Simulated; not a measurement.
# S5In2Zn2, PBE: a self-consistent calculation at fixed positions

Program: an electronic-structure code (development build), plane waves with its own PAW datasets. The cell is a slab in vacuum. It was generated, and needn't be a real material.

## Input

Lengths are in Å, energies in eV and positions fractional. Keys for the starting density, mixing and convergence are left out.

```yaml
crystal:
  lattice:
    - [3.798544, 0.0, 0.0]
    - [0.504252, 15.489009, 0.0]
    - [0.0, 0.0, 19.46533299]
  atoms:
    - { symbol: S, position: [0.192077, 0.814345, 0.46144817] }
    - { symbol: S, position: [0.424719, 0.413877, 0.43667375] }
    - { symbol: S, position: [0.983758, 0.239229, 0.50101664] }
    - { symbol: S, position: [0.645813, 0.990574, 0.51925514] }
    - { symbol: S, position: [0.724664, 0.592512, 0.51209407] }
    - { symbol: In, position: [0.454584, 0.317966, 0.56332625] }
    - { symbol: In, position: [0.720583, 0.760837, 0.50986563] }
    - { symbol: Zn, position: [0.049608, 0.078447, 0.48951227] }
    - { symbol: Zn, position: [0.325805, 0.558363, 0.44607318] }
kpoints:
  mp_grid: { grid: [5, 2, 1], shift: [0.5, 0.0, 0.0] }
magnetization:
  spin_polarized: false
scf:
  occupations: { method: fermi_dirac }
  lower_state_search: "off"
hamiltonian:
  pseudopotentials: { kind: paw }
  xc: pbe
efield:
  axis: 3
  dipole_correction: true
basis:
  ecutwfc: 420
```

## Result

- Free energy: -22342.9900 eV per cell, -2482.5544 eV per atom (its zero depends on the PAW datasets)
- Energy extrapolated to zero smearing: -22342.8659 eV per cell
- Valence electrons: 80
- k-points at the start of the run: 6
- Spin: not polarised

Electrons near each atom are the smooth valence density's integral over a sphere (radii in Å: S 1.32, In 1.40, Zn 1.40). The spheres may overlap, only waves up to 11 Å⁻¹ are summed, and the values aren't ionic charges.

| Atom | Electrons |
|---|---|
| S 1 | 5.44 |
| S 2 | 5.05 |
| S 3 | 5.22 |
| S 4 | 5.19 |
| S 5 | 5.36 |
| In 6 | 11.32 |
| In 7 | 11.62 |
| Zn 8 | 11.15 |
| Zn 9 | 11.44 |

Long-wave Fourier components of the smooth valence density, as its integral over the cell times exp(-iG·r), in electrons:

| h k l | d, Å | Re | Im |
|---|---|---|---|
| 0 0 1 | 19.465 | -76.3 | -1.52 |
| 0 1 0 | 15.489 | -6.30 | -0.25 |
| 0 1 1 | 12.120 | 9.39 | 2.25 |
| 0 1 -1 | 12.120 | 0.46 | -3.18 |
| 0 0 2 | 9.733 | 66.2 | 2.87 |
| 0 1 2 | 8.241 | -9.10 | -2.52 |
| 0 1 -2 | 8.241 | 6.70 | 7.20 |
| 0 2 0 | 7.745 | -3.59 | -2.67 |
| 0 2 1 | 7.196 | 0.17 | -2.45 |
| 0 2 -1 | 7.196 | 6.83 | 9.40 |
| 0 0 3 | 6.488 | -52.1 | -3.88 |
| 0 2 2 | 6.060 | 2.91 | 5.13 |
| 0 2 -2 | 6.060 | -9.43 | -16.3 |
| 0 1 3 | 5.985 | 5.78 | 1.39 |

This state isn't known to be the ground state.
